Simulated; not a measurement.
# Ir2B2ZnCr2O2Br2, r2SCAN: a self-consistent calculation at fixed positions

Program: an electronic-structure code (development build), plane waves with its own PAW datasets. The cell is a stack of two films. It was generated, and needn't be a real material.

## Input

Lengths are in Å, energies in eV and positions fractional. Keys for the starting density, mixing and convergence are left out.

```yaml
crystal:
  lattice:
    - [3.048125, -0.036557, 0.067886]
    - [0.828846, -8.374522, 0.021091]
    - [0.152469, -0.003991, 7.113525]
  atoms:
    - { symbol: Ir, position: [0.836069, 0.940661, 0.280078] }
    - { symbol: Ir, position: [0.013713, 0.599106, 0.049889] }
    - { symbol: B, position: [0.697407, 0.207733, 0.242439] }
    - { symbol: B, position: [0.155217, 0.323249, 0.090755] }
    - { symbol: Zn, position: [0.355732, 0.882761, 0.020181] }
    - { symbol: Cr, position: [0.899049, 0.120153, 0.55403] }
    - { symbol: Cr, position: [0.405665, 0.859022, 0.724766] }
    - { symbol: O, position: [0.397996, 0.006684, 0.476257] }
    - { symbol: O, position: [0.886498, 0.972688, 0.802854] }
    - { symbol: Br, position: [0.403243, 0.292901, 0.680962] }
    - { symbol: Br, position: [0.895634, 0.676439, 0.599128] }
kpoints:
  mp_grid: { grid: [6, 2, 3], shift: [0.0, 0.0, 0.5] }
magnetization:
  spin_polarized: false
scf:
  occupations: { method: gaussian, width: 0.0108 }
  lower_state_search: "off"
hamiltonian:
  pseudopotentials: { kind: paw }
  xc: r2scan
basis:
  ecutwfc: 500
```

## Result

- Free energy: -41012.2148 eV per cell, -3728.3832 eV per atom (its zero depends on the PAW datasets)
- Energy extrapolated to zero smearing: -41012.2138 eV per cell
- Valence electrons: 106
- k-points at the start of the run: 20
- Spin: not polarised

Electrons near each atom are the smooth valence density's integral over a sphere (radii in Å: Ir 1.40, B 1.15, Zn 1.40, Cr 1.40, O 0.95, Br 1.40). The spheres may overlap, only waves up to 11 Å⁻¹ are summed, and the values aren't ionic charges.

| Atom | Electrons |
|---|---|
| Ir 1 | 16.20 |
| Ir 2 | 15.55 |
| B 3 | 2.39 |
| B 4 | 2.22 |
| Zn 5 | 11.84 |
| Cr 6 | 14.52 |
| Cr 7 | 14.47 |
| O 8 | 5.89 |
| O 9 | 5.74 |
| Br 10 | 6.36 |
| Br 11 | 6.31 |

Long-wave Fourier components of the smooth valence density, as its integral over the cell times exp(-iG·r), in electrons:

| h k l | d, Å | Re | Im |
|---|---|---|---|
| 0 1 0 | 8.364 | 34.5 | 19.0 |
| 0 0 1 | 7.108 | -0.09 | 5.08 |
| 0 1 1 | 5.417 | -17.5 | 19.0 |
| 0 1 -1 | 5.415 | -16.9 | 15.7 |
| 0 2 0 | 4.182 | 13.5 | 6.58 |
| 0 2 1 | 3.605 | -1.16 | -1.26 |
| 0 2 -1 | 3.604 | 4.61 | 19.1 |
| 0 0 2 | 3.554 | 4.27 | -18.0 |
| 0 1 2 | 3.272 | -9.64 | 4.97 |
| 0 1 -2 | 3.271 | -10.7 | -9.64 |
| 1 0 0 | 3.028 | 9.69 | 2.09 |
| 1 1 0 | 2.953 | -1.05 | 2.68 |
| 1 0 1 | 2.830 | 9.47 | -20.0 |
| 0 3 0 | 2.788 | 0.44 | 24.4 |

This state isn't known to be the ground state.
